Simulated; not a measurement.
# Ba2SrCd2As4, r2SCAN with spin-orbit coupling: a self-consistent calculation at fixed positions

Program: an electronic-structure code (development build), plane waves with its own PAW datasets. The cell is a crystal's, with a point defect. It was generated, and needn't be a real material.

## Input

Lengths are in Å, energies in eV and positions fractional. Keys for the starting density, mixing and convergence are left out.

```yaml
crystal:
  lattice:
    - [0.058375, 4.591153, 0.019653]
    - [8.75722, -2.187324, -0.049028]
    - [2.882436, 0.006309, -6.758122]
  atoms:
    - { symbol: Ba, position: [0.142682, 0.281697, 0.437595] }
    - { symbol: Ba, position: [0.852373, 0.714756, 0.567027] }
    - { symbol: Sr, position: [0.987732, 0.004451, 0.993748] }
    - { symbol: Cd, position: [0.332546, 0.652423, 0.978847] }
    - { symbol: Cd, position: [0.668979, 0.343655, 0.030481] }
    - { symbol: As, position: [0.208987, 0.42102, 0.793746] }
    - { symbol: As, position: [0.796058, 0.580258, 0.195481] }
    - { symbol: As, position: [0.509326, 0.995973, 0.677314] }
    - { symbol: As, position: [0.507889, 0.010876, 0.31707] }
kpoints:
  mp_grid: { grid: [4, 3, 3], shift: [0.0, 0.0, 0.0] }
magnetization:
  noncollinear: true
  spin_orbit: true
scf:
  occupations: { method: fermi_dirac, width: 0.0916 }
hamiltonian:
  pseudopotentials: { kind: paw_fr }
  xc: r2scan
basis:
  ecutwfc: 500
```

## Result

- Free energy: -51428.4151 eV per cell, -5714.2683 eV per atom (its zero depends on the PAW datasets)
- Energy extrapolated to zero smearing: -51428.4061 eV per cell
- Valence electrons: 130
- k-points at the start of the run: 19
- Spin: spinor wavefunctions, with every site's spin moment under 0.01 μB

Electrons near each atom are the smooth valence density's integral over a sphere (radii in Å: Ba 1.40, Sr 1.40, Cd 1.40, As 1.40). The spheres may overlap, only waves up to 11 Å⁻¹ are summed, and the values aren't ionic charges.

| Atom | Electrons |
|---|---|
| Ba 1 | 7.35 |
| Ba 2 | 7.34 |
| Sr 3 | 7.97 |
| Cd 4 | 18.71 |
| Cd 5 | 18.71 |
| As 6 | 14.07 |
| As 7 | 14.09 |
| As 8 | 14.02 |
| As 9 | 14.02 |

Long-wave Fourier components of the smooth valence density, as its integral over the cell times exp(-iG·r), in electrons:

| h k l | d, Å | Re | Im |
|---|---|---|---|
| 0 1 0 | 8.065 | -12.7 | -1.06 |
| 0 0 1 | 6.745 | 26.6 | -0.43 |
| 0 1 1 | 6.626 | -27.6 | 0.73 |
| 1 0 0 | 4.446 | -20.4 | 1.93 |
| 0 1 -1 | 4.388 | -28.1 | 0.21 |
| 1 -1 0 | 4.384 | -19.4 | 1.71 |
| 0 2 1 | 4.290 | -17.3 | -0.07 |
| 0 2 0 | 4.032 | 21.7 | -1.95 |
| 1 0 1 | 3.897 | 19.8 | 1.11 |
| 1 -1 -1 | 3.888 | 22.4 | -1.51 |
| 0 1 2 | 3.672 | -4.58 | 2.56 |
| 1 0 -1 | 3.551 | -24.5 | -0.06 |
| 1 1 0 | 3.537 | -10.7 | 2.27 |
| 1 1 1 | 3.522 | 30.1 | -0.96 |

This state isn't known to be the ground state.
